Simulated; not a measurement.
# Ge2Rh2Tb, PBE +U: a self-consistent calculation at fixed positions

Program: an electronic-structure code (development build), plane waves with its own PAW datasets. The cell matches entry 1538021 of the Crystallography Open Database, at 1.007 times its volume per atom.

## Input

Lengths are in Å, energies in eV and positions fractional. Keys for the starting density, mixing and convergence are left out.

```yaml
crystal:
  lattice:
    - [-2.06366046, 2.06366046, 5.15163418]
    - [2.06366046, -2.06366046, 5.15163418]
    - [2.06366046, 2.06366046, -5.15163418]
  atoms:
    - { symbol: Ge, position: [0.38, 0.38, 0.0] }
    - { symbol: Ge, position: [0.62, 0.62, 0.0] }
    - { symbol: Rh, position: [0.75, 0.25, 0.5], spin: 1.0 }
    - { symbol: Rh, position: [0.25, 0.75, 0.5], spin: 1.0 }
    - { symbol: Tb, position: [0.0, 0.0, 0.0], spin: 6.0 }
kpoints:
  mp_grid: { grid: [5, 5, 6], shift: [0.0, 0.0, 0.0] }
magnetization:
  spin_polarized: true
scf:
  occupations: { method: fermi_dirac, width: 0.0197 }
hamiltonian:
  pseudopotentials: { kind: paw }
  xc: pbe
  hubbard:
    projectors: all-electron-ortho-atomic
    sites:
      - { species: Rh, l: d, u_eff: 3.61 }
      - { species: Tb, l: f, u_eff: 6.36 }
basis:
  ecutwfc: 420
```

## Result

- Free energy: -31338.7377 eV per cell, -6267.7475 eV per atom (its zero depends on the PAW datasets)
- Energy extrapolated to zero smearing: -31338.7363 eV per cell
- Valence electrons: 81
- k-points at the start of the run: 76 (the crystal's symmetry wasn't imposed)
- Spin: collinear
- Total spin moment of the cell: about 6.2 μB

Electrons near each atom are the smooth valence density's integral over a sphere (radii in Å: Ge 1.40, Rh 1.40, Tb 1.40). The spheres may overlap, only waves up to 11 Å⁻¹ are summed, and the values aren't ionic charges. The spin moments are the program's own, from other spheres that don't overlap.

| Atom | Electrons | Spin moment, μB |
|---|---|---|
| Ge 1 | 13.39 | 0.00 |
| Ge 2 | 13.39 | 0.00 |
| Rh 3 | 16.54 | 0.03 |
| Rh 4 | 16.54 | 0.03 |
| Tb 5 | 16.72 | 6.10 |

Long-wave Fourier components of the smooth valence density, as its integral over the cell times exp(-iG·r), in electrons:

| h k l | d, Å | Re | Im |
|---|---|---|---|
| 1 1 -1 | 5.152 | -11.9 | 0.00 |
| 0 1 0 | 3.831 | -2.43 | 0.00 |
| 0 1 -1 | 3.831 | -2.43 | 0.00 |
| 1 0 0 | 3.831 | -2.43 | 0.00 |
| 1 0 -1 | 3.831 | -2.43 | 0.00 |
| 0 0 1 | 2.918 | 9.08 | 0.00 |
| 1 -1 0 | 2.918 | 9.07 | 0.00 |
| 1 2 -2 | 2.640 | 21.6 | 0.00 |
| 1 2 -1 | 2.640 | 21.6 | 0.00 |
| 2 1 -2 | 2.640 | 21.6 | 0.00 |
| 2 1 -1 | 2.640 | 21.6 | 0.00 |
| 2 2 -2 | 2.576 | 11.0 | 0.00 |
| 0 2 -1 | 2.539 | 29.3 | 0.00 |
| 1 1 0 | 2.539 | 29.3 | 0.00 |

This state isn't known to be the ground state. An open f shell has many self-consistent states, and a run often ends in a higher one.
